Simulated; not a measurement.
# La2Pd2K2O6, BLYP +U: a self-consistent calculation at fixed positions

Program: an electronic-structure code (development build), plane waves with its own PAW datasets. The cell is strained, with displaced atoms. It was generated, and needn't be a real material.

## Input

Lengths are in Å, energies in eV and positions fractional. Keys for the starting density, mixing and convergence are left out.

```yaml
crystal:
  lattice:
    - [-0.018339, 4.016651, -0.04841]
    - [6.592357, -2.039221, 0.033037]
    - [1.959082, 0.077846, -7.223138]
  atoms:
    - { symbol: La, position: [0.65261, 0.302132, 0.91751] }
    - { symbol: La, position: [0.350076, 0.702278, 0.082789] }
    - { symbol: Pd, position: [0.006768, 0.01151, 0.227352] }
    - { symbol: Pd, position: [0.989955, 0.984084, 0.776238] }
    - { symbol: K, position: [0.350579, 0.720686, 0.558722] }
    - { symbol: K, position: [0.643551, 0.287041, 0.432275] }
    - { symbol: O, position: [0.837727, 0.6721, 0.862932] }
    - { symbol: O, position: [0.172145, 0.335321, 0.13523] }
    - { symbol: O, position: [0.495664, 0.985877, 0.799705] }
    - { symbol: O, position: [0.508298, 0.008538, 0.205009] }
    - { symbol: O, position: [0.1458, 0.307715, 0.713153] }
    - { symbol: O, position: [0.856472, 0.701504, 0.28538] }
kpoints:
  mp_grid: { grid: [5, 3, 3], shift: [0.0, 0.0, 0.5] }
magnetization:
  spin_polarized: false
scf:
  occupations: { method: fermi_dirac }
  lower_state_search: "off"
hamiltonian:
  pseudopotentials: { kind: paw }
  xc: blyp
  hubbard:
    projectors: all-electron-ortho-atomic
    sites: [{ species: La, l: f, u_eff: 5.54 }]
basis:
  ecutwfc: 420
```

## Result

- Free energy: -33024.6390 eV per cell, -2752.0532 eV per atom (its zero depends on the PAW datasets)
- Energy extrapolated to zero smearing: -33024.6237 eV per cell
- Valence electrons: 112
- k-points at the start of the run: 23
- Spin: not polarised

Electrons near each atom are the smooth valence density's integral over a sphere (radii in Å: La 1.40, Pd 1.40, K 1.40, O 0.95). The spheres may overlap, only waves up to 11 Å⁻¹ are summed, and the values aren't ionic charges.

| Atom | Electrons |
|---|---|
| La 1 | 8.23 |
| La 2 | 8.26 |
| Pd 3 | 17.68 |
| Pd 4 | 17.66 |
| K 5 | 7.89 |
| K 6 | 7.89 |
| O 7 | 5.69 |
| O 8 | 5.68 |
| O 9 | 5.74 |
| O 10 | 5.74 |
| O 11 | 5.64 |
| O 12 | 5.67 |

Eigenvalues of the Hubbard occupation matrices (for one spin):

- La 1 4f: 0.01 0.01 0.01 0.01 0.01 0.01 0.02
- La 2 4f: 0.01 0.01 0.01 0.01 0.01 0.01 0.03

Long-wave Fourier components of the smooth valence density, as its integral over the cell times exp(-iG·r), in electrons:

| h k l | d, Å | Re | Im |
|---|---|---|---|
| 0 0 1 | 7.224 | 14.3 | -0.49 |
| 0 1 0 | 6.355 | 25.7 | 1.03 |
| 0 1 1 | 5.542 | 5.24 | -0.13 |
| 0 1 -1 | 4.253 | 3.08 | 0.23 |
| 1 -1 0 | 3.846 | 13.1 | -0.06 |
| 1 0 0 | 3.812 | 14.3 | 0.09 |
| 0 0 2 | 3.612 | -29.9 | 1.14 |
| 0 1 2 | 3.565 | -29.6 | 0.56 |
| 1 0 1 | 3.522 | 3.75 | 0.69 |
| 1 -1 -1 | 3.476 | 5.29 | 0.32 |
| 1 -1 1 | 3.319 | 4.19 | 0.06 |
| 1 0 -1 | 3.239 | 4.29 | -0.18 |
| 0 2 1 | 3.236 | 1.61 | 0.16 |
| 0 2 0 | 3.178 | 3.84 | 2.30 |

This state isn't known to be the ground state.
